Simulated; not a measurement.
# Rh4Sb2Sr4, r2SCAN: a self-consistent calculation at fixed positions

Program: an electronic-structure code (development build), plane waves with its own PAW datasets. The cell is a known structure type with other elements put in, then strained and with its atoms displaced. It was generated, and needn't be a real material.

## Input

Lengths are in Å, energies in eV and positions fractional. Keys for the starting density, mixing and convergence are left out.

```yaml
crystal:
  lattice:
    - [5.231083, 2.804108, 0.017928]
    - [5.332921, -2.978676, -0.09761]
    - [2.009033, -0.188103, -7.935001]
  atoms:
    - { symbol: Rh, position: [0.260593, 0.968256, 0.97393] }
    - { symbol: Rh, position: [0.982398, 0.713381, 0.51929] }
    - { symbol: Rh, position: [0.736094, 0.008693, 0.003516] }
    - { symbol: Rh, position: [0.018373, 0.278231, 0.480441] }
    - { symbol: Sb, position: [0.115192, 0.882872, 0.741157] }
    - { symbol: Sb, position: [0.870579, 0.100581, 0.267838] }
    - { symbol: Sr, position: [0.482038, 0.255737, 0.64022] }
    - { symbol: Sr, position: [0.77554, 0.527618, 0.820998] }
    - { symbol: Sr, position: [0.491816, 0.800367, 0.355877] }
    - { symbol: Sr, position: [0.202487, 0.506981, 0.138299] }
kpoints:
  mp_grid: { grid: [4, 4, 3], shift: [0.5, 0.5, 0.5] }
magnetization:
  spin_polarized: false
scf:
  occupations: { method: fermi_dirac }
  lower_state_search: "off"
hamiltonian:
  pseudopotentials: { kind: paw }
  xc: r2scan
basis:
  ecutwfc: 500
```

## Result

- Free energy: -52885.5709 eV per cell, -5288.5571 eV per atom (its zero depends on the PAW datasets)
- Energy extrapolated to zero smearing: -52885.5022 eV per cell
- Valence electrons: 138
- k-points at the start of the run: 24
- Spin: not polarised

Electrons near each atom are the smooth valence density's integral over a sphere (radii in Å: Rh 1.40, Sb 1.40, Sr 1.40). The spheres may overlap, only waves up to 11 Å⁻¹ are summed, and the values aren't ionic charges.

| Atom | Electrons |
|---|---|
| Rh 1 | 16.27 |
| Rh 2 | 16.40 |
| Rh 3 | 16.24 |
| Rh 4 | 16.33 |
| Sb 5 | 13.34 |
| Sb 6 | 13.23 |
| Sr 7 | 8.12 |
| Sr 8 | 8.14 |
| Sr 9 | 8.11 |
| Sr 10 | 8.11 |

Long-wave Fourier components of the smooth valence density, as its integral over the cell times exp(-iG·r), in electrons:

| h k l | d, Å | Re | Im |
|---|---|---|---|
| 0 0 1 | 7.915 | -3.77 | 3.35 |
| 1 1 0 | 5.110 | 9.86 | 2.64 |
| 0 1 0 | 5.080 | 29.3 | 4.13 |
| 1 0 0 | 4.980 | 32.6 | -0.26 |
| 1 1 1 | 4.891 | 9.36 | 2.31 |
| 0 1 1 | 4.624 | 14.2 | 1.94 |
| 1 0 1 | 4.395 | -13.0 | -0.67 |
| 1 0 -1 | 4.056 | -27.5 | -1.00 |
| 0 1 -1 | 3.995 | 30.7 | 4.65 |
| 0 0 2 | 3.958 | 21.9 | 3.55 |
| 1 1 -1 | 3.871 | 5.37 | 0.60 |
| 1 1 2 | 3.598 | 5.63 | 2.02 |
| 0 1 2 | 3.396 | 3.30 | 7.08 |
| 1 0 2 | 3.242 | 1.99 | -2.46 |

This state isn't known to be the ground state.
